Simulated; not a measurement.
# S6Ni2, a composed functional +U: a self-consistent calculation at fixed positions

Program: an electronic-structure code (development build), plane waves with its own PAW datasets. The cell is a known structure type with other elements put in, at an estimated volume. It was generated, and needn't be a real material.

## Input

Lengths are in Å, energies in eV and positions fractional. Keys for the starting density, mixing and convergence are left out.

```yaml
crystal:
  lattice:
    - [5.688775, 0.0, 0.0]
    - [-2.844387, 1.64221, 5.423733]
    - [2.844387, -4.926629, 0.0]
  atoms:
    - { symbol: S, position: [0.7233, 0.2355, 0.0783] }
    - { symbol: S, position: [0.0783, 0.2355, 0.4339] }
    - { symbol: S, position: [0.4339, 0.2355, 0.7233] }
    - { symbol: S, position: [0.2767, 0.7645, 0.9217] }
    - { symbol: S, position: [0.9217, 0.7645, 0.5661] }
    - { symbol: S, position: [0.5661, 0.7645, 0.2767] }
    - { symbol: Ni, position: [0.33339, 0.00017, 0.33339], spin: 2.0 }
    - { symbol: Ni, position: [0.66661, 0.99983, 0.66661], spin: 2.0 }
kpoints:
  mp_grid: { grid: [4, 4, 4], shift: [0.0, 0.0, 0.0] }
magnetization:
  spin_polarized: true
scf:
  occupations: { method: fermi_dirac }
hamiltonian:
  pseudopotentials: { kind: paw }
  xc: { exchange: b88, correlation: none }
  hubbard:
    projectors: all-electron-ortho-atomic
    sites: [{ species: Ni, l: d, u_eff: 3.12 }]
basis:
  ecutwfc: 420
```

## Result

- Free energy: -16947.9763 eV per cell, -2118.4970 eV per atom (its zero depends on the PAW datasets)
- Energy extrapolated to zero smearing: -16947.8720 eV per cell
- Valence electrons: 72
- k-points at the start of the run: 14
- Spin: collinear, with every site's spin moment under 0.01 μB

Electrons near each atom are the smooth valence density's integral over a sphere (radii in Å: S 1.32, Ni 1.38). The spheres may overlap, only waves up to 11 Å⁻¹ are summed, and the values aren't ionic charges.

| Atom | Electrons |
|---|---|
| S 1 | 5.13 |
| S 2 | 5.13 |
| S 3 | 5.13 |
| S 4 | 5.13 |
| S 5 | 5.13 |
| S 6 | 5.13 |
| Ni 7 | 18.33 |
| Ni 8 | 18.33 |

Long-wave Fourier components of the smooth valence density, as its integral over the cell times exp(-iG·r), in electrons:

| h k l | d, Å | Re | Im |
|---|---|---|---|
| 0 1 0 | 5.424 | 35.0 | 0.00 |
| 1 0 0 | 4.715 | -17.4 | 0.00 |
| 1 -1 1 | 4.715 | -17.4 | 0.00 |
| 0 0 1 | 4.715 | -17.4 | 0.00 |
| 1 0 1 | 4.214 | -16.3 | 0.00 |
| 1 -1 0 | 4.214 | -16.3 | 0.00 |
| 0 1 -1 | 4.214 | -16.3 | 0.00 |
| 1 -2 1 | 3.137 | -13.3 | 0.00 |
| 1 1 0 | 3.137 | -13.3 | 0.00 |
| 0 1 1 | 3.137 | -13.3 | 0.00 |
| 1 -1 2 | 2.844 | 19.6 | 0.00 |
| 2 -1 1 | 2.844 | 19.6 | 0.00 |
| 1 0 -1 | 2.844 | 19.6 | 0.00 |
| 0 2 -1 | 2.715 | -12.1 | 0.00 |

This state isn't known to be the ground state.
